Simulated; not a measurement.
# Re2, a composed functional: a self-consistent calculation at fixed positions

Program: an electronic-structure code (development build), plane waves with its own PAW datasets. The cell is strained, with displaced atoms. It was generated, and needn't be a real material.

## Input

Lengths are in Å, energies in eV and positions fractional. Keys for the starting density, mixing and convergence are left out.

```yaml
crystal:
  lattice:
    - [-1.9181, -0.006464, 1.915097]
    - [1.919697, 0.006364, 1.916694]
    - [0.012828, 3.858744, -0.0001]
  atoms:
    - { symbol: Re, position: [0.964436, 0.940688, 0.993857] }
    - { symbol: Re, position: [0.421513, 0.557087, 0.494291] }
kpoints:
  mp_grid: { grid: [4, 4, 3], shift: [0, 0, 0] }
magnetization:
  spin_polarized: false
scf:
  occupations: { method: fermi_dirac }
hamiltonian:
  pseudopotentials: { kind: paw }
  xc: { preset: r2scan0, exx: 0.32 }
basis:
  ecutwfc: 500
```

## Result

The hybrid ran on the mesh above. Its free energy and density were then corrected to a 7×7×5 mesh, by adding the change that an r2SCAN run showed between the two meshes.

- Free energy: -21750.4341 eV per cell, -10875.2171 eV per atom (its zero depends on the PAW datasets)
- Valence electrons: 30
- k-points at the start of the run: 26
- Spin: not polarised

Electrons near each atom are the smooth valence density's integral over a sphere (radii in Å: Re 1.40). The spheres may overlap, only waves up to 11 Å⁻¹ are summed, and the values aren't ionic charges.

| Atom | Electrons |
|---|---|
| Re 1 | 14.17 |
| Re 2 | 14.17 |

Long-wave Fourier components of the smooth valence density, as its integral over the cell times exp(-iG·r), in electrons:

| h k l | d, Å | Re | Im |
|---|---|---|---|
| 0 0 1 | 3.859 | 0.00 | 0.03 |
| 0 1 0 | 2.713 | -0.04 | 5.33 |
| 1 0 0 | 2.711 | 0.70 | -1.87 |
| 0 1 1 | 2.224 | 10.1 | 0.45 |
| 1 0 -1 | 2.223 | 10.2 | 3.38 |
| 0 1 -1 | 2.214 | 10.0 | -0.30 |
| 1 0 1 | 2.213 | 9.82 | 4.10 |
| 0 0 2 | 1.929 | 8.21 | 0.61 |
| 1 -1 0 | 1.919 | 6.76 | 2.48 |
| 1 1 0 | 1.916 | 7.48 | 2.86 |
| 1 -1 -1 | 1.723 | 0.96 | -2.95 |
| 1 1 -1 | 1.716 | -0.47 | 1.37 |
| 1 1 1 | 1.716 | -0.57 | 1.35 |
| 1 -1 1 | 1.714 | 1.15 | -2.82 |

This state isn't known to be the ground state.
